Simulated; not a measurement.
# Cl2H2Ca2, r2SCAN: a self-consistent calculation at fixed positions

Program: an electronic-structure code (development build), plane waves with its own PAW datasets. The cell matches entry 1534948 of the Crystallography Open Database, at 1.039 times its volume per atom.

## Input

Lengths are in Å, energies in eV and positions fractional. Keys for the starting density, mixing and convergence are left out.

```yaml
crystal:
  lattice:
    - [3.893142, 0.0, 0.0]
    - [0.0, 3.893142, 0.0]
    - [0.0, 0.0, 6.924405]
  atoms:
    - { symbol: Cl, position: [0.25, 0.25, 0.6495] }
    - { symbol: Cl, position: [0.75, 0.75, 0.3505] }
    - { symbol: H, position: [0.75, 0.25, 0.0] }
    - { symbol: H, position: [0.25, 0.75, 0.0] }
    - { symbol: Ca, position: [0.25, 0.25, 0.1949] }
    - { symbol: Ca, position: [0.75, 0.75, 0.8051] }
kpoints:
  mp_grid: { grid: [5, 5, 3], shift: [0.0, 0.0, 0.0] }
magnetization:
  spin_polarized: false
scf:
  occupations: { method: cold, width: 0.015 }
  lower_state_search: "off"
hamiltonian:
  pseudopotentials: { kind: paw }
  xc: r2scan
total_charge: -1
basis:
  ecutwfc: 500
```

## Result

- Free energy: -5843.3507 eV per cell, -973.8918 eV per atom (its zero depends on the PAW datasets)
- Energy extrapolated to zero smearing: -5843.3504 eV per cell
- Valence electrons: 37
- k-points at the start of the run: 12
- Spin: not polarised

Electrons near each atom are the smooth valence density's integral over a sphere (radii in Å: Cl 1.28, H 0.66, Ca 1.40). The spheres may overlap, only waves up to 11 Å⁻¹ are summed, and the values aren't ionic charges.

| Atom | Electrons |
|---|---|
| Cl 1 | 6.32 |
| Cl 2 | 6.32 |
| H 3 | 0.67 |
| H 4 | 0.67 |
| Ca 5 | 8.54 |
| Ca 6 | 8.54 |

Long-wave Fourier components of the smooth valence density, as its integral over the cell times exp(-iG·r), in electrons:

| h k l | d, Å | Re | Im |
|---|---|---|---|
| 0 0 1 | 6.924 | 0.65 | 0.00 |
| 0 0 2 | 3.462 | -10.4 | 0.00 |
| 0 1 1 | 3.394 | -4.96 | 0.00 |
| 0 1 -1 | 3.394 | 4.96 | 0.00 |
| 1 0 1 | 3.394 | -4.96 | 0.00 |
| 1 0 -1 | 3.394 | 4.96 | 0.00 |
| 1 1 0 | 2.753 | -15.1 | 0.00 |
| 1 -1 0 | 2.753 | 15.1 | 0.00 |
| 0 1 2 | 2.587 | -11.6 | 0.00 |
| 0 1 -2 | 2.587 | 11.6 | 0.00 |
| 1 0 2 | 2.587 | -11.6 | 0.00 |
| 1 0 -2 | 2.587 | 11.6 | 0.00 |
| 1 1 1 | 2.558 | 1.31 | 0.00 |
| 1 1 -1 | 2.558 | 1.31 | 0.00 |

This state isn't known to be the ground state.
